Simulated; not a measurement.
# Cu4ScGe2S7, r2SCAN: a self-consistent calculation at fixed positions

Program: an electronic-structure code (development build), plane waves with its own PAW datasets. The cell is a known structure type with other elements put in, at an estimated volume. It was generated, and needn't be a real material.

## Input

Lengths are in Å, energies in eV and positions fractional. Keys for the starting density, mixing and convergence are left out.

```yaml
crystal:
  lattice:
    - [0.0, 5.44306, 0.0]
    - [5.96244049, -2.72153, 0.0]
    - [1.2759283, 0.0, -8.37638446]
  atoms:
    - { symbol: Cu, position: [0.84838, 0.28596, 0.06516] }
    - { symbol: Cu, position: [0.56242, 0.71404, 0.93484] }
    - { symbol: Cu, position: [0.42127, 0.42294, 0.35771] }
    - { symbol: Cu, position: [0.99833, 0.57706, 0.64229] }
    - { symbol: Sc, position: [0.72, 0.0, 0.5] }
    - { symbol: Ge, position: [0.15374, 0.85048, 0.21629] }
    - { symbol: Ge, position: [0.30326, 0.14952, 0.78371] }
    - { symbol: S, position: [0.9789, 0.0, 0.0] }
    - { symbol: S, position: [0.52764, 0.13668, 0.28209] }
    - { symbol: S, position: [0.39096, 0.86332, 0.71791] }
    - { symbol: S, position: [0.2366, 0.5678, 0.1469] }
    - { symbol: S, position: [0.6688, 0.4322, 0.8531] }
    - { symbol: S, position: [0.82728, 0.71376, 0.4182] }
    - { symbol: S, position: [0.11352, 0.28624, 0.5818] }
kpoints:
  mp_grid: { grid: [4, 3, 2], shift: [0.0, 0.0, 0.0] }
magnetization:
  spin_polarized: false
scf:
  occupations: { method: fermi_dirac }
  lower_state_search: "off"
hamiltonian:
  pseudopotentials: { kind: paw }
  xc: r2scan
basis:
  ecutwfc: 500
```

## Result

- Free energy: -43620.2696 eV per cell, -3115.7335 eV per atom (its zero depends on the PAW datasets)
- Energy extrapolated to zero smearing: -43620.2097 eV per cell
- Valence electrons: 157
- k-points at the start of the run: 14
- Spin: not polarised

Electrons near each atom are the smooth valence density's integral over a sphere (radii in Å: Cu 1.40, Sc 1.40, Ge 1.40, S 1.32). The spheres may overlap, only waves up to 11 Å⁻¹ are summed, and the values aren't ionic charges.

| Atom | Electrons |
|---|---|
| Cu 1 | 18.65 |
| Cu 2 | 18.65 |
| Cu 3 | 18.66 |
| Cu 4 | 18.66 |
| Sc 5 | 9.92 |
| Ge 6 | 13.24 |
| Ge 7 | 13.24 |
| S 8 | 5.42 |
| S 9 | 5.54 |
| S 10 | 5.54 |
| S 11 | 5.47 |
| S 12 | 5.47 |
| S 13 | 5.54 |
| S 14 | 5.54 |

Long-wave Fourier components of the smooth valence density, as its integral over the cell times exp(-iG·r), in electrons:

| h k l | d, Å | Re | Im |
|---|---|---|---|
| 0 0 1 | 8.376 | 6.51 | 0.00 |
| 0 1 0 | 5.894 | -15.1 | 0.00 |
| 0 1 1 | 5.203 | -0.06 | 0.00 |
| 1 0 0 | 4.942 | -2.42 | -0.89 |
| 1 -1 0 | 4.942 | -2.42 | -0.89 |
| 0 1 -1 | 4.511 | 12.7 | 0.00 |
| 1 0 1 | 4.379 | -6.14 | 14.7 |
| 1 -1 -1 | 4.379 | -6.14 | 14.7 |
| 0 0 2 | 4.188 | 1.52 | 0.00 |
| 1 0 -1 | 4.143 | -2.44 | 6.63 |
| 1 -1 1 | 4.143 | -2.44 | 6.63 |
| 0 1 2 | 3.686 | -4.73 | 0.00 |
| 1 0 2 | 3.299 | 4.85 | -12.0 |
| 1 -1 -2 | 3.299 | 4.85 | -12.0 |

This state isn't known to be the ground state.
